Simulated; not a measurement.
# Pt2Rb4Cl12, a composed functional: a self-consistent calculation at fixed positions

Program: an electronic-structure code (development build), plane waves with its own PAW datasets. The cell is a slab in vacuum. It was generated, and needn't be a real material.

## Input

Lengths are in Å, energies in eV and positions fractional. Keys for the starting density, mixing and convergence are left out.

```yaml
crystal:
  lattice:
    - [7.030968, 0.0, 0.0]
    - [-3.776097, -6.220625, 0.0]
    - [0.0, 0.0, 25.74390035]
  atoms:
    - { symbol: Pt, position: [0.825849, 0.139861, 0.39145558] }
    - { symbol: Pt, position: [0.476192, 0.441196, 0.60450197] }
    - { symbol: Rb, position: [0.541084, 0.460899, 0.43860239] }
    - { symbol: Rb, position: [0.167087, 0.804057, 0.6698247] }
    - { symbol: Rb, position: [0.155315, 0.836612, 0.33619147] }
    - { symbol: Rb, position: [0.767294, 0.100683, 0.5454819] }
    - { symbol: Cl, position: [0.94102, 0.405434, 0.42993876] }
    - { symbol: Cl, position: [0.566869, 0.704755, 0.66540219] }
    - { symbol: Cl, position: [0.138072, 0.309566, 0.33751448] }
    - { symbol: Cl, position: [0.789553, 0.59816, 0.55042123] }
    - { symbol: Cl, position: [0.672324, 0.833488, 0.33237792] }
    - { symbol: Cl, position: [0.313947, 0.125959, 0.56210518] }
    - { symbol: Cl, position: [0.454258, 0.93846, 0.43298428] }
    - { symbol: Cl, position: [0.21319, 0.241446, 0.66654741] }
    - { symbol: Cl, position: [0.960437, 0.935121, 0.44652894] }
    - { symbol: Cl, position: [0.651034, 0.269367, 0.65243266] }
    - { symbol: Cl, position: [0.668316, 0.313427, 0.3301753] }
    - { symbol: Cl, position: [0.33934, 0.62494, 0.54820278] }
kpoints:
  mp_grid: { grid: [3, 3, 1], shift: [0.5, 0.0, 0.0] }
magnetization:
  spin_polarized: false
scf:
  occupations: { method: fermi_dirac }
  lower_state_search: "off"
hamiltonian:
  pseudopotentials: { kind: paw }
  xc: { exchange: { rpw86: 0.42, rpbe: 0.58 }, correlation: lda }
efield:
  axis: 3
  dipole_correction: true
  amplitude: 0.097
basis:
  ecutwfc: 420
```

## Result

- Free energy: -51920.8798 eV per cell, -2884.4933 eV per atom (its zero depends on the PAW datasets)
- Energy extrapolated to zero smearing: -51920.8570 eV per cell
- Valence electrons: 156
- k-points at the start of the run: 5
- Spin: not polarised

Electrons near each atom are the smooth valence density's integral over a sphere (radii in Å: Pt 1.40, Rb 1.40, Cl 1.28). The spheres may overlap, only waves up to 11 Å⁻¹ are summed, and the values aren't ionic charges.

| Atom | Electrons |
|---|---|
| Pt 1 | 17.30 |
| Pt 2 | 17.08 |
| Rb 3 | 7.47 |
| Rb 4 | 7.45 |
| Rb 5 | 7.45 |
| Rb 6 | 7.46 |
| Cl 7 | 6.85 |
| Cl 8 | 6.29 |
| Cl 9 | 6.23 |
| Cl 10 | 6.27 |
| Cl 11 | 6.24 |
| Cl 12 | 6.34 |
| Cl 13 | 6.22 |
| Cl 14 | 6.29 |
| Cl 15 | 6.17 |
| Cl 16 | 6.18 |
| Cl 17 | 6.14 |
| Cl 18 | 6.19 |

Long-wave Fourier components of the smooth valence density, as its integral over the cell times exp(-iG·r), in electrons:

| h k l | d, Å | Re | Im |
|---|---|---|---|
| 0 0 1 | 25.744 | -114 | -2.64 |
| 0 0 2 | 12.872 | 23.5 | 3.10 |
| 0 0 3 | 8.581 | 42.9 | -1.24 |
| 0 0 4 | 6.436 | -48.6 | -1.37 |
| 1 -1 0 | 6.230 | 9.26 | 4.87 |
| 0 1 0 | 6.221 | -2.14 | -18.3 |
| 1 -1 1 | 6.055 | 5.76 | 10.5 |
| 1 -1 -1 | 6.055 | -20.4 | -19.9 |
| 0 1 1 | 6.047 | -2.06 | -0.82 |
| 0 1 -1 | 6.047 | 7.10 | 30.4 |
| 1 0 0 | 6.010 | -14.8 | 13.1 |
| 1 0 1 | 5.853 | 27.6 | -31.6 |
| 1 0 -1 | 5.853 | -3.93 | 6.66 |
| 1 -1 2 | 5.607 | -16.0 | -18.6 |

This state isn't known to be the ground state.
